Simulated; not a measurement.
# InNiO6Sr2, PBEsol with spin-orbit coupling: a self-consistent calculation at fixed positions

Program: an electronic-structure code (development build), plane waves with its own PAW datasets. The cell is a known structure type with other elements put in, at an estimated volume. It was generated, and needn't be a real material.

## Input

Lengths are in Å, energies in eV and positions fractional. Keys for the starting density, mixing and convergence are left out.

```yaml
crystal:
  lattice:
    - [0.0, 5.707765, 0.0]
    - [5.707765, 0.0, 0.0]
    - [2.853882, 2.853882, -4.075012]
  atoms:
    - { symbol: In, position: [0.5, 0.5, 0.0] }
    - { symbol: Ni, position: [0.0, 0.0, 0.0] }
    - { symbol: O, position: [0.2277, 0.2861, 0.0] }
    - { symbol: O, position: [0.2861, 0.7723, 0.0] }
    - { symbol: O, position: [0.7723, 0.7139, 0.0] }
    - { symbol: O, position: [0.7139, 0.2277, 0.0] }
    - { symbol: O, position: [0.2571, 0.2571, 0.4858] }
    - { symbol: O, position: [0.7429, 0.7429, 0.5142] }
    - { symbol: Sr, position: [0.75, 0.25, 0.5] }
    - { symbol: Sr, position: [0.25, 0.75, 0.5] }
kpoints:
  mp_grid: { grid: [4, 4, 5], shift: [0.5, 0.5, 0.0] }
magnetization:
  noncollinear: true
  spin_orbit: true
scf:
  occupations: { method: fermi_dirac }
hamiltonian:
  pseudopotentials: { kind: paw_fr }
  xc: pbesol
basis:
  ecutwfc: 420
```

## Result

- Free energy: -21682.9874 eV per cell, -2168.2987 eV per atom (its zero depends on the PAW datasets)
- Energy extrapolated to zero smearing: -21682.8491 eV per cell
- Valence electrons: 87
- k-points at the start of the run: 40
- Spin: spinor wavefunctions, with every site's spin moment under 0.01 μB

Electrons near each atom are the smooth valence density's integral over a sphere (radii in Å: In 1.40, Ni 1.38, O 0.95, Sr 1.40). The spheres may overlap, only waves up to 11 Å⁻¹ are summed, and the values aren't ionic charges.

| Atom | Electrons |
|---|---|
| In 1 | 12.63 |
| Ni 2 | 17.49 |
| O 3 | 5.58 |
| O 4 | 5.58 |
| O 5 | 5.58 |
| O 6 | 5.58 |
| O 7 | 5.58 |
| O 8 | 5.58 |
| Sr 9 | 8.00 |
| Sr 10 | 8.00 |

Long-wave Fourier components of the smooth valence density, as its integral over the cell times exp(-iG·r), in electrons:

| h k l | d, Å | Re | Im |
|---|---|---|---|
| 0 1 0 | 4.675 | 4.28 | 0.00 |
| 1 0 0 | 4.675 | 4.28 | 0.00 |
| 0 1 1 | 4.675 | 4.28 | 0.00 |
| 1 0 1 | 4.675 | 4.28 | 0.00 |
| 0 0 1 | 4.075 | 22.2 | 0.00 |
| 1 1 1 | 4.036 | 21.4 | 0.00 |
| 1 -1 0 | 4.036 | 21.4 | 0.00 |
| 1 1 0 | 2.868 | 19.8 | 0.00 |
| 1 1 2 | 2.868 | 19.8 | 0.00 |
| 1 -1 1 | 2.868 | 19.8 | 0.00 |
| 1 -1 -1 | 2.868 | 19.8 | 0.00 |
| 0 2 1 | 2.854 | 21.5 | 0.00 |
| 2 0 1 | 2.854 | 21.5 | 0.00 |
| 0 1 -1 | 2.453 | 6.21 | 0.00 |

This state isn't known to be the ground state.
